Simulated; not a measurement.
# Cu2Si2Dy2, PBE: a self-consistent calculation at fixed positions

Program: an electronic-structure code (development build), plane waves with its own PAW datasets. The cell is strained, with displaced atoms. It was generated, and needn't be a real material.

## Input

Lengths are in Å, energies in eV and positions fractional. Keys for the starting density, mixing and convergence are left out.

```yaml
crystal:
  lattice:
    - [1.984685, 3.524086, -0.030584]
    - [-1.983333, 3.523305, -0.052856]
    - [0.039839, -0.086169, 7.230325]
  atoms:
    - { symbol: Cu, position: [0.30869, 0.363523, 0.248586] }
    - { symbol: Cu, position: [0.690325, 0.694034, 0.756724] }
    - { symbol: Si, position: [0.351975, 0.306453, 0.734838] }
    - { symbol: Si, position: [0.658846, 0.645183, 0.254794] }
    - { symbol: Dy, position: [0.97986, 0.015404, 0.999262] }
    - { symbol: Dy, position: [0.005496, 0.032281, 0.497186] }
kpoints:
  mp_grid: { grid: [5, 5, 3], shift: [0.0, 0.5, 0.0] }
magnetization:
  spin_polarized: false
scf:
  occupations: { method: fermi_dirac }
  lower_state_search: "off"
hamiltonian:
  pseudopotentials: { kind: paw }
  xc: pbe
basis:
  ecutwfc: 420
```

## Result

- Free energy: -35728.1107 eV per cell, -5954.6851 eV per atom (its zero depends on the PAW datasets)
- Energy extrapolated to zero smearing: -35727.3635 eV per cell
- Valence electrons: 86
- k-points at the start of the run: 38
- Spin: not polarised

Electrons near each atom are the smooth valence density's integral over a sphere (radii in Å: Cu 1.40, Si 1.40, Dy 1.40). The spheres may overlap, only waves up to 11 Å⁻¹ are summed, and the values aren't ionic charges.

| Atom | Electrons |
|---|---|
| Cu 1 | 18.98 |
| Cu 2 | 19.02 |
| Si 3 | 3.78 |
| Si 4 | 3.73 |
| Dy 5 | 18.03 |
| Dy 6 | 18.05 |

Long-wave Fourier components of the smooth valence density, as its integral over the cell times exp(-iG·r), in electrons:

| h k l | d, Å | Re | Im |
|---|---|---|---|
| 0 0 1 | 7.229 | 0.50 | -0.27 |
| 0 0 2 | 3.614 | -6.17 | 1.45 |
| 1 1 0 | 3.523 | 7.34 | 0.32 |
| 1 0 0 | 3.458 | 14.7 | 1.31 |
| 0 1 0 | 3.457 | 10.5 | -1.59 |
| 1 1 -1 | 3.197 | -20.8 | 7.77 |
| 0 1 -1 | 3.144 | 23.0 | -2.88 |
| 1 1 1 | 3.138 | 20.5 | -1.50 |
| 1 0 -1 | 3.122 | 25.3 | 2.95 |
| 1 0 1 | 3.117 | -25.8 | 2.30 |
| 0 1 1 | 3.093 | -23.0 | 6.73 |
| 1 1 -2 | 2.553 | 37.5 | -4.99 |
| 0 1 -2 | 2.525 | 36.8 | -5.85 |
| 1 0 -2 | 2.501 | 33.3 | 0.84 |

This state isn't known to be the ground state.
